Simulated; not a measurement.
# Ni2SnMn, r2SCAN: a self-consistent calculation at fixed positions

Program: an electronic-structure code (development build), plane waves with its own PAW datasets. The cell is strained, with displaced atoms. It was generated, and needn't be a real material.

## Input

Lengths are in Å, energies in eV and positions fractional. Keys for the starting density, mixing and convergence are left out.

```yaml
crystal:
  lattice:
    - [0.009143, 2.996831, 3.030258]
    - [2.977536, 0.018395, 3.021007]
    - [2.9931, 3.003144, 0.00283]
  atoms:
    - { symbol: Ni, position: [0.192905, 0.272669, 0.249723] }
    - { symbol: Ni, position: [0.720187, 0.717914, 0.703609] }
    - { symbol: Sn, position: [0.4631, 0.586147, 0.494063] }
    - { symbol: Mn, position: [0.999639, 0.927957, 0.015541] }
kpoints:
  mp_grid: { grid: [5, 5, 5], shift: [0.5, 0.5, 0.5] }
magnetization:
  spin_polarized: false
scf:
  occupations: { method: fermi_dirac }
  lower_state_search: "off"
hamiltonian:
  pseudopotentials: { kind: paw }
  xc: r2scan
basis:
  ecutwfc: 500
```

## Result

- Free energy: -21630.1388 eV per cell, -5407.5347 eV per atom (its zero depends on the PAW datasets)
- Energy extrapolated to zero smearing: -21630.0193 eV per cell
- Valence electrons: 65
- k-points at the start of the run: 63
- Spin: not polarised

Electrons near each atom are the smooth valence density's integral over a sphere (radii in Å: Ni 1.38, Sn 1.40, Mn 1.40). The spheres may overlap, only waves up to 11 Å⁻¹ are summed, and the values aren't ionic charges.

| Atom | Electrons |
|---|---|
| Ni 1 | 18.02 |
| Ni 2 | 18.18 |
| Sn 3 | 12.85 |
| Mn 4 | 14.70 |

Long-wave Fourier components of the smooth valence density, as its integral over the cell times exp(-iG·r), in electrons:

| h k l | d, Å | Re | Im |
|---|---|---|---|
| 1 1 1 | 3.474 | 7.83 | 9.36 |
| 0 0 1 | 3.470 | -2.06 | -2.05 |
| 1 0 0 | 3.460 | 4.80 | -1.41 |
| 0 1 0 | 3.446 | -2.64 | 9.53 |
| 1 1 0 | 3.024 | -8.87 | -6.08 |
| 1 0 1 | 2.991 | -6.68 | -10.0 |
| 0 1 1 | 2.981 | -8.68 | -4.87 |
| 2 1 1 | 2.131 | 29.4 | 17.0 |
| 1 0 -1 | 2.125 | 34.7 | 4.57 |
| 0 1 -1 | 2.122 | 33.3 | -1.49 |
| 1 2 1 | 2.121 | 27.2 | 11.0 |
| 1 1 2 | 2.120 | 29.9 | 12.2 |
| 1 -1 0 | 2.103 | 31.5 | 5.54 |
| 2 2 1 | 1.822 | -3.58 | 3.28 |

This state isn't known to be the ground state.
